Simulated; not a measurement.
# S6K2Fe, r2SCAN: a self-consistent calculation at fixed positions

Program: an electronic-structure code (development build), plane waves with its own PAW datasets. The cell is disordered. It was generated, and needn't be a real material.

## Input

Lengths are in Å, energies in eV and positions fractional. Keys for the starting density, mixing and convergence are left out.

```yaml
crystal:
  lattice:
    - [5.334434, -0.446841, 0.344884]
    - [0.462353, 6.035721, -0.844021]
    - [1.327153, 0.733638, 5.957611]
  atoms:
    - { symbol: S, position: [0.977937, 0.726469, 0.48444] }
    - { symbol: S, position: [0.522009, 0.670209, 0.616283] }
    - { symbol: S, position: [0.341811, 0.495157, 0.344517] }
    - { symbol: S, position: [0.372604, 0.45403, 0.95273] }
    - { symbol: S, position: [0.943261, 0.454778, 0.203103] }
    - { symbol: S, position: [0.007964, 0.514074, 0.805607] }
    - { symbol: K, position: [0.726586, 0.166528, 0.611941] }
    - { symbol: K, position: [0.392005, 0.021633, 0.194942] }
    - { symbol: Fe, position: [0.143236, 0.919006, 0.793993] }
kpoints:
  mp_grid: { grid: [4, 3, 3], shift: [0.0, 0.5, 0.5] }
magnetization:
  spin_polarized: false
scf:
  occupations: { method: methfessel_paxton, width: 0.0215 }
  lower_state_search: "off"
hamiltonian:
  pseudopotentials: { kind: paw }
  xc: r2scan
basis:
  ecutwfc: 500
```

## Result

- Free energy: -12999.1884 eV per cell, -1444.3543 eV per atom (its zero depends on the PAW datasets)
- Energy extrapolated to zero smearing: -12999.1885 eV per cell
- Valence electrons: 70
- k-points at the start of the run: 19
- Spin: not polarised

Electrons near each atom are the smooth valence density's integral over a sphere (radii in Å: S 1.32, K 1.40, Fe 1.40). The spheres may overlap, only waves up to 11 Å⁻¹ are summed, and the values aren't ionic charges.

| Atom | Electrons |
|---|---|
| S 1 | 5.35 |
| S 2 | 5.30 |
| S 3 | 5.30 |
| S 4 | 5.32 |
| S 5 | 5.28 |
| S 6 | 5.25 |
| K 7 | 7.91 |
| K 8 | 7.87 |
| Fe 9 | 15.19 |

Long-wave Fourier components of the smooth valence density, as its integral over the cell times exp(-iG·r), in electrons:

| h k l | d, Å | Re | Im |
|---|---|---|---|
| 0 1 0 | 6.111 | 1.60 | 6.25 |
| 0 0 1 | 5.924 | -2.66 | 11.8 |
| 1 0 0 | 5.169 | 5.37 | -12.9 |
| 1 0 1 | 4.542 | 2.59 | -0.46 |
| 0 1 1 | 4.264 | -5.74 | 6.34 |
| 0 1 -1 | 4.244 | 7.46 | -10.1 |
| 1 -1 0 | 3.979 | -7.76 | -11.5 |
| 1 1 0 | 3.914 | 8.96 | 0.36 |
| 1 -1 1 | 3.664 | 7.60 | -2.48 |
| 1 1 1 | 3.626 | -2.49 | 13.0 |
| 1 0 -1 | 3.463 | -0.61 | -18.6 |
| 0 2 0 | 3.056 | 13.8 | 3.87 |
| 1 -1 -1 | 3.031 | -4.49 | -7.35 |
| 1 1 -1 | 2.995 | -3.49 | -20.7 |

This state isn't known to be the ground state.
